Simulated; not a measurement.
# TlCa2N2, PBE with spin-orbit coupling: a self-consistent calculation at fixed positions

Program: an electronic-structure code (development build), plane waves with its own PAW datasets. The cell is a known structure type with other elements put in, at an estimated volume. It was generated, and needn't be a real material.

## Input

Lengths are in Å, energies in eV and positions fractional. Keys for the starting density, mixing and convergence are left out.

```yaml
crystal:
  lattice:
    - [0.0, 3.832416, 0.0]
    - [3.832416, 0.0, 0.0]
    - [1.916208, 1.916208, -6.768783]
  atoms:
    - { symbol: Tl, position: [0.0, 0.0, 0.0] }
    - { symbol: Ca, position: [0.336, 0.336, 0.328] }
    - { symbol: Ca, position: [0.664, 0.664, 0.672] }
    - { symbol: "N", position: [0.1455, 0.1455, 0.709] }
    - { symbol: "N", position: [0.8545, 0.8545, 0.291] }
kpoints:
  mp_grid: { grid: [5, 5, 3], shift: [0.5, 0.5, 0.5] }
magnetization:
  noncollinear: true
  spin_orbit: true
scf:
  occupations: { method: fermi_dirac, width: 0.0604 }
hamiltonian:
  pseudopotentials: { kind: paw_fr }
  xc: pbe
basis:
  ecutwfc: 420
```

## Result

- Free energy: -15882.8607 eV per cell, -3176.5721 eV per atom (its zero depends on the PAW datasets)
- Energy extrapolated to zero smearing: -15882.8405 eV per cell
- Valence electrons: 43
- k-points at the start of the run: 24
- Spin: spinor wavefunctions, with every site's spin moment under 0.01 μB

Electrons near each atom are the smooth valence density's integral over a sphere (radii in Å: Tl 1.40, Ca 1.40, N 1.02). The spheres may overlap, only waves up to 11 Å⁻¹ are summed, and the values aren't ionic charges.

| Atom | Electrons |
|---|---|
| Tl 1 | 11.75 |
| Ca 2 | 8.42 |
| Ca 3 | 8.42 |
| N 4 | 4.75 |
| N 5 | 4.75 |

Long-wave Fourier components of the smooth valence density, as its integral over the cell times exp(-iG·r), in electrons:

| h k l | d, Å | Re | Im |
|---|---|---|---|
| 0 0 1 | 6.769 | 0.70 | 0.00 |
| 0 1 0 | 3.688 | 6.46 | 0.00 |
| 1 0 0 | 3.688 | 6.46 | 0.00 |
| 0 1 1 | 3.688 | 6.46 | 0.00 |
| 1 0 1 | 3.688 | 6.46 | 0.00 |
| 0 0 2 | 3.384 | -5.85 | 0.00 |
| 0 1 2 | 2.921 | 11.3 | 0.00 |
| 0 1 -1 | 2.921 | 11.3 | 0.00 |
| 1 0 2 | 2.921 | 11.3 | 0.00 |
| 1 0 -1 | 2.921 | 11.3 | 0.00 |
| 1 1 1 | 2.710 | 22.6 | 0.00 |
| 1 -1 0 | 2.710 | 22.6 | 0.00 |
| 1 1 0 | 2.516 | -0.51 | 0.00 |
| 1 1 2 | 2.516 | -0.51 | 0.00 |

This state isn't known to be the ground state.
